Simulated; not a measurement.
# Mg2In2, PBE: a self-consistent calculation at fixed positions

Program: an electronic-structure code (development build), plane waves with its own PAW datasets. The cell is strained, with displaced atoms. It was generated, and needn't be a real material.

## Input

Lengths are in Å, energies in eV and positions fractional. Keys for the starting density, mixing and convergence are left out.

```yaml
crystal:
  lattice:
    - [4.629171, 0.038219, 0.019954]
    - [0.038219, 4.627993, 0.09738]
    - [0.019135, 0.093383, 4.467164]
  atoms:
    - { symbol: Mg, position: [0.976435, 0.396164, 0.532543] }
    - { symbol: Mg, position: [0.482237, 0.976705, 0.421487] }
    - { symbol: In, position: [0.009823, 0.093738, 0.994645] }
    - { symbol: In, position: [0.480305, 0.497588, 0.045868] }
kpoints:
  mp_grid: { grid: [4, 4, 4], shift: [0.0, 0.0, 0.0] }
magnetization:
  spin_polarized: false
scf:
  occupations: { method: fermi_dirac }
  lower_state_search: "off"
hamiltonian:
  pseudopotentials: { kind: paw }
  xc: pbe
basis:
  ecutwfc: 420
```

## Result

- Free energy: -15042.3684 eV per cell, -3760.5921 eV per atom (its zero depends on the PAW datasets)
- Energy extrapolated to zero smearing: -15042.3259 eV per cell
- Valence electrons: 46
- k-points at the start of the run: 36
- Spin: not polarised

Electrons near each atom are the smooth valence density's integral over a sphere (radii in Å: Mg 1.40, In 1.40). The spheres may overlap, only waves up to 11 Å⁻¹ are summed, and the values aren't ionic charges.

| Atom | Electrons |
|---|---|
| Mg 1 | 9.01 |
| Mg 2 | 8.89 |
| In 3 | 11.58 |
| In 4 | 11.50 |

Long-wave Fourier components of the smooth valence density, as the integral over the cell of the density times exp(-iG·r), in electrons:

| h k l | d, Å | Re | Im |
|---|---|---|---|
| 1 0 0 | 4.629 | 0.03 | -1.55 |
| 0 1 0 | 4.625 | -0.06 | -9.60 |
| 0 0 1 | 4.464 | 4.10 | -4.72 |
| 1 1 0 | 3.298 | 2.42 | -11.0 |
| 0 1 1 | 3.281 | -0.17 | -3.27 |
| 1 -1 0 | 3.245 | 1.36 | 8.77 |
| 1 0 1 | 3.226 | -1.19 | 5.71 |
| 1 0 -1 | 3.200 | 0.56 | -9.21 |
| 0 1 -1 | 3.147 | -3.22 | 1.01 |
| 1 1 1 | 2.699 | 22.7 | 3.43 |
| 1 -1 -1 | 2.655 | 24.2 | 0.41 |
| 1 1 -1 | 2.609 | 20.9 | 2.60 |
| 1 -1 1 | 2.596 | 22.8 | 0.94 |
| 2 0 0 | 2.314 | 23.2 | 3.90 |

This state isn't known to be the ground state.
